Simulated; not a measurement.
# Zn4Pd2O7, r2SCAN: a self-consistent calculation at fixed positions

Program: an electronic-structure code (development build), plane waves with its own PAW datasets. The cell is a crystal's, with a point defect. It was generated, and needn't be a real material.

## Input

Lengths are in Å, energies in eV and positions fractional. Keys for the starting density, mixing and convergence are left out.

```yaml
crystal:
  lattice:
    - [0.003342, 4.182547, 4.171147]
    - [4.183128, -0.003438, 4.177927]
    - [4.186399, 4.192598, -0.00671]
  atoms:
    - { symbol: Zn, position: [0.50725, 0.514803, 0.497507] }
    - { symbol: Zn, position: [0.011737, 0.500075, 0.487988] }
    - { symbol: Zn, position: [0.491723, 0.492481, 0.006572] }
    - { symbol: Zn, position: [0.495868, 0.995468, 0.49423] }
    - { symbol: Pd, position: [0.893723, 0.868816, 0.877852] }
    - { symbol: Pd, position: [0.112047, 0.130393, 0.138995] }
    - { symbol: O, position: [0.256278, 0.227573, 0.257508] }
    - { symbol: O, position: [0.230634, 0.772838, 0.739334] }
    - { symbol: O, position: [0.261149, 0.247489, 0.753124] }
    - { symbol: O, position: [0.750023, 0.2503, 0.74328] }
    - { symbol: O, position: [0.742114, 0.261906, 0.2413] }
    - { symbol: O, position: [0.763016, 0.766244, 0.731503] }
    - { symbol: O, position: [0.247787, 0.754343, 0.270823] }
kpoints:
  mp_grid: { grid: [4, 4, 4], shift: [0.0, 0.5, 0.5] }
magnetization:
  spin_polarized: false
scf:
  occupations: { method: fermi_dirac }
  lower_state_search: "off"
hamiltonian:
  pseudopotentials: { kind: paw }
  xc: r2scan
basis:
  ecutwfc: 500
```

## Result

- Free energy: -31241.3084 eV per cell, -2403.1776 eV per atom (its zero depends on the PAW datasets)
- Energy extrapolated to zero smearing: -31241.2225 eV per cell
- Valence electrons: 126
- k-points at the start of the run: 32
- Spin: not polarised

Electrons near each atom are the smooth valence density's integral over a sphere (radii in Å: Zn 1.40, Pd 1.40, O 0.95). The spheres may overlap, only waves up to 11 Å⁻¹ are summed, and the values aren't ionic charges.

| Atom | Electrons |
|---|---|
| Zn 1 | 11.54 |
| Zn 2 | 11.44 |
| Zn 3 | 11.46 |
| Zn 4 | 11.57 |
| Pd 5 | 18.58 |
| Pd 6 | 18.69 |
| O 7 | 5.84 |
| O 8 | 5.96 |
| O 9 | 5.71 |
| O 10 | 5.73 |
| O 11 | 5.77 |
| O 12 | 5.70 |
| O 13 | 5.76 |

Long-wave Fourier components of the smooth valence density, as its integral over the cell times exp(-iG·r), in electrons:

| h k l | d, Å | Re | Im |
|---|---|---|---|
| 0 0 1 | 4.838 | -1.92 | 2.74 |
| 0 1 0 | 4.833 | 1.78 | -4.58 |
| 1 1 1 | 4.828 | -2.10 | -1.23 |
| 1 0 0 | 4.823 | 2.90 | -6.74 |
| 1 0 1 | 4.189 | -3.51 | 1.79 |
| 0 1 1 | 4.183 | -7.20 | -1.26 |
| 1 1 0 | 4.178 | 6.93 | 0.20 |
| 0 1 -1 | 2.963 | 26.5 | -3.01 |
| 1 1 2 | 2.962 | -26.5 | 0.09 |
| 1 -1 0 | 2.958 | 18.1 | -2.42 |
| 1 2 1 | 2.956 | -18.5 | 0.23 |
| 1 0 -1 | 2.956 | 26.7 | 0.27 |
| 2 1 1 | 2.954 | -18.1 | -0.39 |
| 1 0 2 | 2.529 | -26.1 | 5.58 |

This state isn't known to be the ground state.
